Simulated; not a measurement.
# Cl4Bi2Ag2S2, PBE: a self-consistent calculation at fixed positions

Program: an electronic-structure code (development build), plane waves with its own PAW datasets. The cell matches entry 1509234 of the Crystallography Open Database, at 1.013 times its volume per atom.

## Input

Lengths are in Å, energies in eV and positions fractional. Keys for the starting density, mixing and convergence are left out.

```yaml
crystal:
  lattice:
    - [3.987945, 0.0, 0.0]
    - [1.993973, -6.885256, 0.0]
    - [0.0, 0.0, -8.861654]
  atoms:
    - { symbol: Cl, position: [0.34378, 0.31244, 0.43785] }
    - { symbol: Cl, position: [0.65622, 0.68756, 0.93785] }
    - { symbol: Cl, position: [0.65622, 0.68756, 0.56215] }
    - { symbol: Cl, position: [0.34378, 0.31244, 0.06215] }
    - { symbol: Bi, position: [0.29152, 0.41696, 0.75] }
    - { symbol: Bi, position: [0.70848, 0.58304, 0.25] }
    - { symbol: Ag, position: [0.0, 0.0, 0.5] }
    - { symbol: Ag, position: [0.0, 0.0, 0.0] }
    - { symbol: S, position: [0.91903, 0.16194, 0.75] }
    - { symbol: S, position: [0.08097, 0.83806, 0.25] }
kpoints:
  mp_grid: { grid: [5, 3, 2], shift: [0.0, 0.0, 0.0] }
magnetization:
  spin_polarized: false
scf:
  occupations: { method: fermi_dirac }
  lower_state_search: "off"
hamiltonian:
  pseudopotentials: { kind: paw }
  xc: pbe
basis:
  ecutwfc: 420
```

## Result

- Free energy: -46102.3853 eV per cell, -4610.2385 eV per atom (its zero depends on the PAW datasets)
- Energy extrapolated to zero smearing: -46102.3848 eV per cell
- Valence electrons: 108
- k-points at the start of the run: 16
- Spin: not polarised

Electrons near each atom are the smooth valence density's integral over a sphere (radii in Å: Cl 1.28, Bi 1.40, Ag 1.40, S 1.32). The spheres may overlap, only waves up to 11 Å⁻¹ are summed, and the values aren't ionic charges.

| Atom | Electrons |
|---|---|
| Cl 1 | 6.17 |
| Cl 2 | 6.17 |
| Cl 3 | 6.17 |
| Cl 4 | 6.17 |
| Bi 5 | 12.55 |
| Bi 6 | 12.55 |
| Ag 7 | 17.96 |
| Ag 8 | 17.96 |
| S 9 | 5.36 |
| S 10 | 5.36 |

Long-wave Fourier components of the smooth valence density, as its integral over the cell times exp(-iG·r), in electrons:

| h k l | d, Å | Re | Im |
|---|---|---|---|
| 0 1 0 | 6.885 | 8.54 | 0.00 |
| 0 1 1 | 5.437 | 11.7 | 0.00 |
| 0 1 -1 | 5.437 | -11.7 | 0.00 |
| 0 0 2 | 4.431 | 16.3 | 0.00 |
| 1 0 0 | 3.830 | 20.3 | 0.00 |
| 1 1 0 | 3.830 | 20.3 | 0.00 |
| 0 1 2 | 3.726 | 36.6 | 0.00 |
| 0 1 -2 | 3.726 | 36.6 | 0.00 |
| 1 0 1 | 3.516 | 8.82 | 0.00 |
| 1 0 -1 | 3.516 | -8.82 | 0.00 |
| 1 1 1 | 3.516 | -8.82 | 0.00 |
| 1 1 -1 | 3.516 | 8.82 | 0.00 |
| 0 2 0 | 3.443 | 21.8 | 0.00 |
| 0 2 1 | 3.209 | -5.13 | 0.00 |

This state isn't known to be the ground state.
